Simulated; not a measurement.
# Ir2Sb4, a composed functional: a self-consistent calculation at fixed positions

Program: an electronic-structure code (development build), plane waves with its own PAW datasets. The cell is a known structure type with other elements put in, at an estimated volume. It was generated, and needn't be a real material.

## Input

Lengths are in Å, energies in eV and positions fractional. Keys for the starting density, mixing and convergence are left out.

```yaml
crystal:
  lattice:
    - [5.938077, 0.0, 0.0]
    - [0.0, 6.696074, 0.0]
    - [0.0, 0.0, 3.204388]
  atoms:
    - { symbol: Ir, position: [0.0, 0.0, 0.0] }
    - { symbol: Ir, position: [0.5, 0.5, 0.5] }
    - { symbol: Sb, position: [0.18045, 0.35889, 0.0] }
    - { symbol: Sb, position: [0.81955, 0.64111, 0.0] }
    - { symbol: Sb, position: [0.68045, 0.14111, 0.5] }
    - { symbol: Sb, position: [0.31955, 0.85889, 0.5] }
kpoints:
  mp_grid: { grid: [3, 3, 6], shift: [0.5, 0.0, 0.5] }
magnetization:
  spin_polarized: false
scf:
  occupations: { method: fermi_dirac }
  lower_state_search: "off"
hamiltonian:
  pseudopotentials: { kind: paw }
  xc: { exchange: rpbe, correlation: lyp }
basis:
  ecutwfc: 420
```

## Result

- Free energy: -49826.3484 eV per cell, -8304.3914 eV per atom (its zero depends on the PAW datasets)
- Energy extrapolated to zero smearing: -49826.3169 eV per cell
- Valence electrons: 94
- k-points at the start of the run: 12
- Spin: not polarised

Electrons near each atom are the smooth valence density's integral over a sphere (radii in Å: Ir 1.40, Sb 1.40). The spheres may overlap, only waves up to 11 Å⁻¹ are summed, and the values aren't ionic charges.

| Atom | Electrons |
|---|---|
| Ir 1 | 16.20 |
| Ir 2 | 16.20 |
| Sb 3 | 13.29 |
| Sb 4 | 13.29 |
| Sb 5 | 13.29 |
| Sb 6 | 13.29 |

Long-wave Fourier components of the smooth valence density, as the integral over the cell of the density times exp(-iG·r), in electrons:

| h k l | d, Å | Re | Im |
|---|---|---|---|
| 1 1 0 | 4.443 | 14.3 | 0.00 |
| 1 -1 0 | 4.443 | 14.3 | 0.00 |
| 0 2 0 | 3.348 | 14.4 | 0.00 |
| 2 0 0 | 2.969 | -2.72 | 0.00 |
| 1 2 0 | 2.916 | 30.7 | 0.00 |
| 1 -2 0 | 2.916 | -30.7 | 0.00 |
| 0 1 1 | 2.890 | -2.55 | 0.00 |
| 0 1 -1 | 2.890 | -2.55 | 0.00 |
| 1 0 1 | 2.820 | 33.1 | 0.00 |
| 1 0 -1 | 2.820 | 33.1 | 0.00 |
| 2 1 0 | 2.714 | -19.4 | 0.00 |
| 2 -1 0 | 2.714 | 19.4 | 0.00 |
| 1 1 1 | 2.599 | -21.9 | 0.00 |
| 1 1 -1 | 2.599 | -21.9 | 0.00 |

This state isn't known to be the ground state.
